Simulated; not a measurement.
# Sn4Ir2, a composed functional: a self-consistent calculation at fixed positions

Program: an electronic-structure code (development build), plane waves with its own PAW datasets. The cell is a known structure type with other elements put in, at an estimated volume. It was generated, and needn't be a real material.

## Input

Lengths are in Å, energies in eV and positions fractional. Keys for the starting density, mixing and convergence are left out.

```yaml
crystal:
  lattice:
    - [-3.18465826, 3.18465826, 2.83773007]
    - [3.18465826, -3.18465826, 2.83773007]
    - [3.18465826, 3.18465826, -2.83773007]
  atoms:
    - { symbol: Sn, position: [0.665, 0.165, 0.83] }
    - { symbol: Sn, position: [0.165, 0.335, 0.5] }
    - { symbol: Sn, position: [0.335, 0.835, 0.17] }
    - { symbol: Sn, position: [0.835, 0.665, 0.5] }
    - { symbol: Ir, position: [0.25, 0.25, 0.0] }
    - { symbol: Ir, position: [0.75, 0.75, 0.0] }
kpoints:
  mp_grid: { grid: [4, 4, 4], shift: [0.0, 0.0, 0.0] }
magnetization:
  spin_polarized: false
scf:
  occupations: { method: fermi_dirac }
  lower_state_search: "off"
hamiltonian:
  pseudopotentials: { kind: paw }
  xc: { exchange: { rpw86: 0.71, slater: 0.29 }, correlation: pbe }
basis:
  ecutwfc: 420
```

## Result

- Free energy: -47773.7639 eV per cell, -7962.2940 eV per atom (its zero depends on the PAW datasets)
- Energy extrapolated to zero smearing: -47773.7250 eV per cell
- Valence electrons: 90
- k-points at the start of the run: 13
- Spin: not polarised

Electrons near each atom are the smooth valence density's integral over a sphere (radii in Å: Sn 1.40, Ir 1.40). The spheres may overlap, only waves up to 11 Å⁻¹ are summed, and the values aren't ionic charges.

| Atom | Electrons |
|---|---|
| Sn 1 | 12.39 |
| Sn 2 | 12.39 |
| Sn 3 | 12.39 |
| Sn 4 | 12.39 |
| Ir 5 | 16.15 |
| Ir 6 | 16.15 |

Long-wave Fourier components of the smooth valence density, as the integral over the cell of the density times exp(-iG·r), in electrons:

| h k l | d, Å | Re | Im |
|---|---|---|---|
| 0 0 1 | 4.504 | 15.5 | 0.00 |
| 1 -1 0 | 4.504 | 15.5 | 0.00 |
| 1 -1 1 | 3.185 | 4.69 | 0.00 |
| 1 -1 -1 | 3.185 | 4.69 | 0.00 |
| 1 1 -1 | 2.838 | 12.0 | 0.00 |
| 0 1 1 | 2.546 | 21.0 | 0.00 |
| 0 1 -2 | 2.546 | -21.0 | 0.00 |
| 1 0 1 | 2.546 | -21.0 | 0.00 |
| 1 0 -2 | 2.546 | 21.0 | 0.00 |
| 1 -2 0 | 2.546 | -21.0 | 0.00 |
| 1 -2 1 | 2.546 | 21.0 | 0.00 |
| 2 -1 0 | 2.546 | 21.0 | 0.00 |
| 2 -1 -1 | 2.546 | -21.0 | 0.00 |
| 0 2 -1 | 2.401 | -22.2 | 0.00 |

This state isn't known to be the ground state.
